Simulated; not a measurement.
# Mg3Tl3Ce2, r2SCAN: a self-consistent calculation at fixed positions

Program: an electronic-structure code (development build), plane waves with its own PAW datasets. The cell is a crystal's, with a point defect. It was generated, and needn't be a real material.

## Input

Lengths are in Å, energies in eV and positions fractional. Keys for the starting density, mixing and convergence are left out.

```yaml
crystal:
  lattice:
    - [3.681052, 6.523323, 0.052542]
    - [-3.738182, 6.556307, 0.129122]
    - [-0.046867, 0.064189, 4.641595]
  atoms:
    - { symbol: Mg, position: [0.792305, 0.250822, 0.475564] }
    - { symbol: Mg, position: [0.223797, 0.99238, 0.51836] }
    - { symbol: Mg, position: [0.999195, 0.758559, 0.503082] }
    - { symbol: Tl, position: [0.015367, 0.990161, 0.98684] }
    - { symbol: Tl, position: [0.659154, 0.668517, 0.495596] }
    - { symbol: Tl, position: [0.328193, 0.335694, 0.498923] }
    - { symbol: Ce, position: [0.584384, 0.975925, 0.028884] }
    - { symbol: Ce, position: [0.991716, 0.420787, 0.00923] }
kpoints:
  mp_grid: { grid: [3, 3, 4], shift: [0.0, 0.0, 0.0] }
magnetization:
  spin_polarized: false
scf:
  occupations: { method: tetrahedron }
  lower_state_search: standard
hamiltonian:
  pseudopotentials: { kind: paw }
  xc: r2scan
basis:
  ecutwfc: 500
```

## Result

- Free energy: -53334.0801 eV per cell, -6666.7600 eV per atom (its zero depends on the PAW datasets)
- Valence electrons: 93
- k-points at the start of the run: 19
- Spin: not polarised

Electrons near each atom are the smooth valence density's integral over a sphere (radii in Å: Mg 1.40, Tl 1.40, Ce 1.40). The spheres may overlap, only waves up to 11 Å⁻¹ are summed, and the values aren't ionic charges.

| Atom | Electrons |
|---|---|
| Mg 1 | 8.96 |
| Mg 2 | 9.02 |
| Mg 3 | 8.95 |
| Tl 4 | 11.52 |
| Tl 5 | 11.54 |
| Tl 6 | 11.42 |
| Ce 7 | 9.28 |
| Ce 8 | 9.31 |

Long-wave Fourier components of the smooth valence density, as its integral over the cell times exp(-iG·r), in electrons:

| h k l | d, Å | Re | Im |
|---|---|---|---|
| 1 1 0 | 6.538 | -5.68 | -4.40 |
| 0 1 0 | 6.475 | 10.4 | -1.81 |
| 1 0 0 | 6.429 | 13.9 | 3.56 |
| 0 0 1 | 4.639 | -19.4 | -1.56 |
| 1 1 1 | 3.834 | -2.85 | 2.12 |
| 0 1 1 | 3.829 | 8.46 | -1.09 |
| 1 2 0 | 3.772 | 14.9 | -6.92 |
| 1 0 -1 | 3.769 | 4.13 | 1.56 |
| 1 0 1 | 3.755 | 9.80 | 4.49 |
| 2 1 0 | 3.744 | 21.3 | 3.11 |
| 1 1 -1 | 3.735 | -3.71 | -0.47 |
| 0 1 -1 | 3.717 | 10.7 | -2.92 |
| 1 -1 0 | 3.709 | 9.06 | -7.25 |
| 2 2 0 | 3.269 | -1.89 | -5.96 |

This state isn't known to be the ground state.
